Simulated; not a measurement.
# Ni4H4Sn4Ce4, PBE: a self-consistent calculation at fixed positions

Program: an electronic-structure code (development build), plane waves with its own PAW datasets. The cell matches entry 1533267 of the Crystallography Open Database, at 0.996 times its volume per atom.

## Input

Lengths are in Å, energies in eV and positions fractional. Keys for the starting density, mixing and convergence are left out.

```yaml
crystal:
  lattice:
    - [7.228903, 0.0, 0.0]
    - [0.0, 8.435384, 0.0]
    - [0.0, 0.0, 4.392472]
  atoms:
    - { symbol: Ni, position: [0.7868, 0.8999, 0.233] }
    - { symbol: Ni, position: [0.2132, 0.1001, 0.733] }
    - { symbol: Ni, position: [0.7132, 0.3999, 0.733] }
    - { symbol: Ni, position: [0.2868, 0.6001, 0.233] }
    - { symbol: H, position: [0.4325, 0.0757, 0.768] }
    - { symbol: H, position: [0.5675, 0.9243, 0.268] }
    - { symbol: H, position: [0.0675, 0.5757, 0.268] }
    - { symbol: H, position: [0.9325, 0.4243, 0.768] }
    - { symbol: Sn, position: [0.6729, 0.5753, 0.259] }
    - { symbol: Sn, position: [0.3271, 0.4247, 0.759] }
    - { symbol: Sn, position: [0.8271, 0.0753, 0.759] }
    - { symbol: Sn, position: [0.1729, 0.9247, 0.259] }
    - { symbol: Ce, position: [0.01, 0.3063, 0.211] }
    - { symbol: Ce, position: [0.99, 0.6937, 0.711] }
    - { symbol: Ce, position: [0.49, 0.8063, 0.711] }
    - { symbol: Ce, position: [0.51, 0.1937, 0.211] }
kpoints:
  mp_grid: { grid: [3, 2, 4], shift: [0.5, 0.5, 0.0] }
magnetization:
  spin_polarized: false
scf:
  occupations: { method: fermi_dirac }
  lower_state_search: "off"
hamiltonian:
  pseudopotentials: { kind: paw }
  xc: pbe
basis:
  ecutwfc: 420
```

## Result

- Free energy: -73830.2797 eV per cell, -4614.3925 eV per atom (its zero depends on the PAW datasets)
- Energy extrapolated to zero smearing: -73829.8440 eV per cell
- Valence electrons: 180
- k-points at the start of the run: 6
- Spin: not polarised

Electrons near each atom are the smooth valence density's integral over a sphere (radii in Å: Ni 1.38, H 0.66, Sn 1.40, Ce 1.40). The spheres may overlap, only waves up to 11 Å⁻¹ are summed, and the values aren't ionic charges.

| Atom | Electrons |
|---|---|
| Ni 1 | 17.73 |
| Ni 2 | 17.73 |
| Ni 3 | 17.73 |
| Ni 4 | 17.73 |
| H 5 | 0.70 |
| H 6 | 0.70 |
| H 7 | 0.70 |
| H 8 | 0.70 |
| Sn 9 | 12.38 |
| Sn 10 | 12.38 |
| Sn 11 | 12.38 |
| Sn 12 | 12.38 |
| Ce 13 | 9.38 |
| Ce 14 | 9.38 |
| Ce 15 | 9.38 |
| Ce 16 | 9.38 |

Long-wave Fourier components of the smooth valence density, as its integral over the cell times exp(-iG·r), in electrons:

| h k l | d, Å | Re | Im |
|---|---|---|---|
| 1 1 0 | 5.489 | 16.5 | 0.00 |
| 1 -1 0 | 5.489 | 16.5 | 0.00 |
| 0 2 0 | 4.218 | 23.6 | 0.00 |
| 0 1 1 | 3.896 | 31.2 | -3.48 |
| 0 1 -1 | 3.896 | -31.2 | -3.48 |
| 1 2 0 | 3.643 | -27.7 | 0.00 |
| 1 -2 0 | 3.643 | 27.7 | 0.00 |
| 2 0 0 | 3.615 | -48.5 | 0.00 |
| 1 1 1 | 3.430 | 18.2 | 6.48 |
| 1 1 -1 | 3.430 | -18.2 | 6.48 |
| 1 -1 1 | 3.430 | 18.2 | 6.48 |
| 1 -1 -1 | 3.430 | -18.2 | 6.48 |
| 2 1 0 | 3.322 | -3.16 | 0.00 |
| 2 -1 0 | 3.322 | 3.16 | 0.00 |

This state isn't known to be the ground state.
